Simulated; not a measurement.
# Tl2Se6O3K6, a composed functional: a self-consistent calculation at fixed positions

Program: an electronic-structure code (development build), plane waves with its own PAW datasets. The cell is a crystal's, with a point defect. It was generated, and needn't be a real material.

## Input

Lengths are in Å, energies in eV and positions fractional. Keys for the starting density, mixing and convergence are left out.

```yaml
crystal:
  lattice:
    - [7.703008, 0.003995, -0.007184]
    - [-2.707382, 7.915129, -0.005815]
    - [-1.968952, -1.386875, 8.19714]
  atoms:
    - { symbol: Tl, position: [0.034294, 0.635137, 0.679355] }
    - { symbol: Tl, position: [0.958368, 0.369373, 0.311353] }
    - { symbol: Se, position: [0.296832, 0.664089, 0.940103] }
    - { symbol: Se, position: [0.6902, 0.326368, 0.049079] }
    - { symbol: Se, position: [0.192424, 0.672113, 0.436562] }
    - { symbol: Se, position: [0.784557, 0.306164, 0.555661] }
    - { symbol: Se, position: [0.833042, 0.823872, 0.710496] }
    - { symbol: Se, position: [0.17775, 0.174853, 0.295974] }
    - { symbol: O, position: [0.223228, 0.130666, 0.678926] }
    - { symbol: O, position: [0.7692, 0.85988, 0.31795] }
    - { symbol: K, position: [0.508609, 0.984616, 0.751009] }
    - { symbol: K, position: [0.498165, 0.009536, 0.25313] }
    - { symbol: K, position: [0.947004, 0.746583, 0.0963] }
    - { symbol: K, position: [0.061619, 0.26706, 0.920719] }
    - { symbol: K, position: [0.48389, 0.465785, 0.703656] }
    - { symbol: K, position: [0.520308, 0.538664, 0.296006] }
    - { symbol: O, position: [0.959678, 0.067956, 0.500054] }
kpoints:
  mp_grid: { grid: [3, 3, 3], shift: [0.5, 0.0, 0.0] }
magnetization:
  spin_polarized: false
scf:
  occupations: { method: fermi_dirac, width: 0.0286 }
  lower_state_search: "off"
hamiltonian:
  pseudopotentials: { kind: paw }
  xc:
    exchange: { pbe: { weight: 1.0, kappa: 0.656, mu: 0.1927 } }
    correlation: lda
total_charge: 1
basis:
  ecutwfc: 420
```

## Result

- Free energy: -66952.3235 eV per cell, -3938.3720 eV per atom (its zero depends on the PAW datasets)
- Energy extrapolated to zero smearing: -66952.2991 eV per cell
- Valence electrons: 193
- k-points at the start of the run: 14
- Spin: not polarised

Electrons near each atom are the smooth valence density's integral over a sphere (radii in Å: Tl 1.40, Se 1.40, O 0.95, K 1.40). The spheres may overlap, only waves up to 11 Å⁻¹ are summed, and the values aren't ionic charges.

| Atom | Electrons |
|---|---|
| Tl 1 | 11.38 |
| Tl 2 | 11.37 |
| Se 3 | 14.99 |
| Se 4 | 14.98 |
| Se 5 | 15.04 |
| Se 6 | 14.89 |
| Se 7 | 14.81 |
| Se 8 | 14.76 |
| O 9 | 5.26 |
| O 10 | 5.28 |
| K 11 | 7.82 |
| K 12 | 7.83 |
| K 13 | 7.82 |
| K 14 | 7.82 |
| K 15 | 7.81 |
| K 16 | 7.82 |
| O 17 | 5.12 |

Long-wave Fourier components of the smooth valence density, as its integral over the cell times exp(-iG·r), in electrons:

| h k l | d, Å | Re | Im |
|---|---|---|---|
| 0 0 1 | 8.194 | -18.7 | -0.62 |
| 0 1 0 | 7.804 | -16.6 | -2.53 |
| 1 0 0 | 7.014 | 25.2 | 1.82 |
| 1 -1 0 | 6.472 | -19.1 | 2.02 |
| 1 0 -1 | 6.234 | -12.0 | -1.50 |
| 0 1 -1 | 6.194 | 15.8 | 1.69 |
| 1 -1 -1 | 5.381 | -4.69 | -2.73 |
| 0 1 1 | 5.230 | -24.8 | 2.42 |
| 1 -1 1 | 4.822 | 2.28 | -1.88 |
| 1 0 1 | 4.729 | -23.7 | -2.43 |
| 1 1 0 | 4.489 | 13.9 | 3.99 |
| 1 1 -1 | 4.482 | 24.8 | -1.77 |
| 0 0 2 | 4.097 | -14.4 | 2.11 |
| 1 -2 0 | 4.074 | 28.0 | 2.13 |

This state isn't known to be the ground state.
